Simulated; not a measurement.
# Li2Pb2C6, PBE: a self-consistent calculation at fixed positions

Program: an electronic-structure code (development build), plane waves with its own PAW datasets. The cell is a known structure type with other elements put in, then strained and with its atoms displaced. It was generated, and needn't be a real material.

## Input

Lengths are in Å, energies in eV and positions fractional. Keys for the starting density, mixing and convergence are left out.

```yaml
crystal:
  lattice:
    - [2.844993, 4.821936, -0.028934]
    - [-2.874293, 4.838852, 0.030272]
    - [-0.043011, -3.219574, 5.080371]
  atoms:
    - { symbol: Li, position: [0.279521, 0.280711, 0.843874] }
    - { symbol: Li, position: [0.78168, 0.777799, 0.351727] }
    - { symbol: Pb, position: [0.997992, 0.002775, 0.005501] }
    - { symbol: Pb, position: [0.502991, 0.499869, 0.512727] }
    - { symbol: C, position: [0.131149, 0.35438, 0.211496] }
    - { symbol: C, position: [0.726607, 0.132827, 0.214521] }
    - { symbol: C, position: [0.368995, 0.718316, 0.205492] }
    - { symbol: C, position: [0.219025, 0.869136, 0.707856] }
    - { symbol: C, position: [0.846259, 0.635958, 0.714752] }
    - { symbol: C, position: [0.613, 0.224803, 0.716225] }
kpoints:
  mp_grid: { grid: [4, 4, 4], shift: [0.5, 0.5, 0.5] }
magnetization:
  spin_polarized: false
scf:
  occupations: { method: fermi_dirac }
  lower_state_search: "off"
hamiltonian:
  pseudopotentials: { kind: paw }
  xc: pbe
basis:
  ecutwfc: 420
```

## Result

- Free energy: -25697.8466 eV per cell, -2569.7847 eV per atom (its zero depends on the PAW datasets)
- Energy extrapolated to zero smearing: -25697.7491 eV per cell
- Valence electrons: 58
- k-points at the start of the run: 32
- Spin: not polarised

Electrons near each atom are the smooth valence density's integral over a sphere (radii in Å: Li 1.40, Pb 1.40, C 1.06). The spheres may overlap, only waves up to 11 Å⁻¹ are summed, and the values aren't ionic charges.

| Atom | Electrons |
|---|---|
| Li 1 | 2.91 |
| Li 2 | 2.85 |
| Pb 3 | 12.64 |
| Pb 4 | 12.63 |
| C 5 | 3.43 |
| C 6 | 3.40 |
| C 7 | 3.38 |
| C 8 | 3.38 |
| C 9 | 3.47 |
| C 10 | 3.43 |

Long-wave Fourier components of the smooth valence density, as its integral over the cell times exp(-iG·r), in electrons:

| h k l | d, Å | Re | Im |
|---|---|---|---|
| 0 0 1 | 5.080 | 0.08 | 0.61 |
| 0 1 0 | 4.719 | 0.09 | -0.36 |
| 1 0 0 | 4.648 | -0.43 | 0.37 |
| 1 1 -1 | 4.604 | 0.38 | 0.01 |
| 1 0 -1 | 4.160 | 17.9 | -1.84 |
| 0 1 -1 | 4.108 | 17.9 | -2.49 |
| 1 1 0 | 4.080 | 17.6 | 2.51 |
| 0 1 1 | 3.042 | 15.1 | -3.50 |
| 1 1 -2 | 2.991 | 15.4 | 4.48 |
| 1 0 1 | 2.984 | 15.0 | -3.75 |
| 1 -1 0 | 2.859 | 12.7 | -0.15 |
| 1 2 -1 | 2.813 | 11.7 | 0.53 |
| 2 1 -1 | 2.799 | 10.7 | 0.67 |
| 1 0 -2 | 2.610 | 0.70 | -0.61 |

This state isn't known to be the ground state.
